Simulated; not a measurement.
# Bi4La2, PBE0: a self-consistent calculation at fixed positions

Program: an electronic-structure code (development build), plane waves with its own PAW datasets. The cell is a known structure type with other elements put in, at an estimated volume. It was generated, and needn't be a real material.

## Input

Lengths are in Å, energies in eV and positions fractional. Keys for the starting density, mixing and convergence are left out.

```yaml
crystal:
  lattice:
    - [4.595838, 0.0, 0.0]
    - [0.0, 4.595838, 0.0]
    - [0.0, 0.0, 9.512935]
  atoms:
    - { symbol: Bi, position: [0.0, 0.0, 0.0] }
    - { symbol: Bi, position: [0.5, 0.5, 0.0] }
    - { symbol: Bi, position: [0.5, 0.0, 0.63] }
    - { symbol: Bi, position: [0.0, 0.5, 0.37] }
    - { symbol: La, position: [0.5, 0.0, 0.28] }
    - { symbol: La, position: [0.0, 0.5, 0.72] }
kpoints:
  mp_grid: { grid: [3, 3, 1], shift: [0, 0, 0] }
magnetization:
  spin_polarized: false
scf:
  occupations: { method: fermi_dirac }
hamiltonian:
  pseudopotentials: { kind: paw }
  xc: pbe0
basis:
  ecutwfc: 420
```

## Result

The hybrid ran on the mesh above. Its free energy and density were then corrected to a 4×4×2 mesh, by adding the change that a PBE run showed between the two meshes.

- Free energy: -62100.0600 eV per cell, -10350.0100 eV per atom (its zero depends on the PAW datasets)
- Valence electrons: 82
- k-points at the start of the run: 3
- Spin: not polarised

Electrons near each atom are the smooth valence density's integral over a sphere (radii in Å: Bi 1.40, La 1.40). The spheres may overlap, only waves up to 11 Å⁻¹ are summed, and the values aren't ionic charges.

| Atom | Electrons |
|---|---|
| Bi 1 | 12.84 |
| Bi 2 | 12.84 |
| Bi 3 | 12.91 |
| Bi 4 | 12.91 |
| La 5 | 8.12 |
| La 6 | 8.12 |

Long-wave Fourier components of the smooth valence density, as the integral over the cell of the density times exp(-iG·r), in electrons:

| h k l | d, Å | Re | Im |
|---|---|---|---|
| 0 0 1 | 9.513 | 5.05 | 0.00 |
| 0 0 2 | 4.756 | 8.22 | 0.00 |
| 0 1 1 | 4.138 | 0.00 | 3.38 |
| 0 1 -1 | 4.138 | 0.00 | -3.38 |
| 1 0 1 | 4.138 | 0.00 | -3.38 |
| 1 0 -1 | 4.138 | 0.00 | 3.38 |
| 0 1 2 | 3.305 | 0.00 | -14.1 |
| 0 1 -2 | 3.305 | 0.00 | 14.1 |
| 1 0 2 | 3.305 | 0.00 | 14.1 |
| 1 0 -2 | 3.305 | 0.00 | -14.1 |
| 1 1 0 | 3.250 | -8.77 | 0.00 |
| 1 -1 0 | 3.250 | -8.77 | 0.00 |
| 0 0 3 | 3.171 | 34.0 | 0.00 |
| 1 1 1 | 3.075 | 28.8 | 0.00 |

This state isn't known to be the ground state.
